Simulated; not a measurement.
# Rb2F6V2, PBE +U: a self-consistent calculation at fixed positions

Program: an electronic-structure code (development build), plane waves with its own PAW datasets. The cell matches entry 4344528 of the Crystallography Open Database, at 1.035 times its volume per atom.

## Input

Lengths are in Å, energies in eV and positions fractional. Keys for the starting density, mixing and convergence are left out.

```yaml
crystal:
  lattice:
    - [4.229666, 0.0, 4.229666]
    - [0.0, 4.229666, 0.0]
    - [4.229666, 0.0, -4.229666]
  atoms:
    - { symbol: Rb, position: [0.0, 0.0, 0.0], spin: 0.0 }
    - { symbol: Rb, position: [0.5, 0.0, 0.5], spin: 0.0 }
    - { symbol: F, position: [0.25, 0.5, 0.25], spin: 0.0 }
    - { symbol: F, position: [0.75, 0.5, 0.75], spin: 0.0 }
    - { symbol: F, position: [0.25, 0.5, 0.75], spin: 0.0 }
    - { symbol: F, position: [0.75, 0.5, 0.25], spin: 0.0 }
    - { symbol: F, position: [0.0, 0.0, 0.5], spin: 0.0 }
    - { symbol: F, position: [0.5, 0.0, 0.0], spin: 0.0 }
    - { symbol: V, position: [0.0, 0.5, 0.5], spin: -2.0 }
    - { symbol: V, position: [0.5, 0.5, 0.0], spin: 2.0 }
kpoints:
  mp_grid: { grid: [3, 4, 3], shift: [0.5, 0.5, 0.5] }
magnetization:
  spin_polarized: true
scf:
  occupations: { method: fermi_dirac, width: 0.0495 }
hamiltonian:
  pseudopotentials: { kind: paw }
  xc: pbe
  hubbard:
    projectors: all-electron-ortho-atomic
    sites: [{ species: V, l: d, u_eff: 5.96 }]
    double_counting: amf
basis:
  ecutwfc: 420
```

## Result

- Free energy: -17227.5715 eV per cell, -1722.7571 eV per atom (its zero depends on the PAW datasets)
- Energy extrapolated to zero smearing: -17227.5715 eV per cell
- Valence electrons: 86
- k-points at the start of the run: 18 (the crystal's symmetry wasn't imposed)
- Spin: collinear
- Total spin moment of the cell: about 0.0 μB

Electrons near each atom are the smooth valence density's integral over a sphere (radii in Å: Rb 1.40, F 0.96, V 1.40). The spheres may overlap, only waves up to 11 Å⁻¹ are summed, and the values aren't ionic charges. The spin moments are the program's own, from other spheres that don't overlap.

| Atom | Electrons | Spin moment, μB |
|---|---|---|
| Rb 1 | 7.47 | 0.00 |
| Rb 2 | 7.47 | 0.00 |
| F 3 | 6.73 | 0.00 |
| F 4 | 6.73 | 0.00 |
| F 5 | 6.73 | 0.00 |
| F 6 | 6.73 | 0.00 |
| F 7 | 6.73 | -0.01 |
| F 8 | 6.73 | 0.01 |
| V 9 | 12.09 | -0.74 |
| V 10 | 12.09 | 0.74 |

Long-wave Fourier components of the smooth valence density, as its integral over the cell times exp(-iG·r), in electrons:

| h k l | d, Å | Re | Im |
|---|---|---|---|
| 0 1 0 | 4.230 | -20.9 | 0.00 |
| 1 0 1 | 4.230 | -20.9 | 0.00 |
| 1 0 -1 | 4.230 | -20.9 | 0.00 |
| 0 0 2 | 2.991 | 13.9 | 0.00 |
| 1 1 1 | 2.991 | 13.9 | 0.00 |
| 1 1 -1 | 2.991 | 13.9 | 0.00 |
| 1 -1 1 | 2.991 | 13.9 | 0.00 |
| 1 -1 -1 | 2.991 | 13.9 | 0.00 |
| 2 0 0 | 2.991 | 13.9 | 0.00 |
| 0 1 2 | 2.442 | 20.7 | 0.00 |
| 0 1 -2 | 2.442 | 20.7 | 0.00 |
| 2 1 0 | 2.442 | 20.7 | 0.00 |
| 2 -1 0 | 2.442 | 20.7 | 0.00 |
| 0 2 0 | 2.115 | 42.2 | 0.00 |

This state isn't known to be the ground state.
